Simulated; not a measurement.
# Ba, PBE: a self-consistent calculation at fixed positions

Program: an electronic-structure code (development build), plane waves with its own PAW datasets. The system is an isolated atom, molecule or cluster in a periodic box.

## Input

Lengths are in Å, energies in eV and positions fractional. Keys for the starting density, mixing and convergence are left out.

```yaml
crystal:
  lattice:
    - [7.93174, 0.0, 0.0]
    - [0.0, 6.749061, 0.0]
    - [0.0, 0.0, 5.58372]
  atoms:
    - { symbol: Ba, position: [0.643557, 0.051327, 0.899405] }
kpoints:
  mp_grid: { grid: [1, 1, 1], shift: [0.0, 0.0, 0.0] }
magnetization:
  spin_polarized: false
scf:
  occupations: { method: fermi_dirac }
  lower_state_search: "off"
hamiltonian:
  pseudopotentials: { kind: paw }
  xc: pbe
basis:
  ecutwfc: 420
```

## Result

- Free energy: -5949.3849 eV per cell, -5949.3849 eV per atom (its zero depends on the PAW datasets)
- Energy extrapolated to zero smearing: -5949.3839 eV per cell
- Valence electrons: 10
- k-points at the start of the run: 1
- Spin: not polarised

Electrons near each atom are the smooth valence density's integral over a sphere (radii in Å: Ba 1.40). The spheres may overlap, only waves up to 11 Å⁻¹ are summed, and the values aren't ionic charges.

| Atom | Electrons |
|---|---|
| Ba 1 | 7.19 |

Long-wave Fourier components of the smooth valence density, as its integral over the cell times exp(-iG·r), in electrons:

| h k l | d, Å | Re | Im |
|---|---|---|---|
| 1 0 0 | 7.932 | -5.01 | 6.33 |
| 0 1 0 | 6.749 | 6.99 | -2.34 |
| 0 0 1 | 5.584 | 5.09 | 3.73 |
| 1 1 0 | 5.140 | -2.15 | 5.95 |
| 1 -1 0 | 5.140 | -5.30 | 3.47 |
| 1 0 1 | 4.566 | -5.37 | 1.48 |
| 1 0 -1 | 4.566 | -0.20 | 5.56 |
| 0 1 1 | 4.302 | 5.02 | 1.61 |
| 0 1 -1 | 4.302 | 3.05 | -4.30 |
| 2 0 0 | 3.966 | -1.20 | -5.04 |
| 1 1 1 | 3.782 | -3.89 | 2.62 |
| 1 1 -1 | 3.782 | 1.32 | 4.50 |
| 1 -1 1 | 3.782 | -4.68 | -0.25 |
| 1 -1 -1 | 3.782 | -1.65 | 4.39 |

This state isn't known to be the ground state.
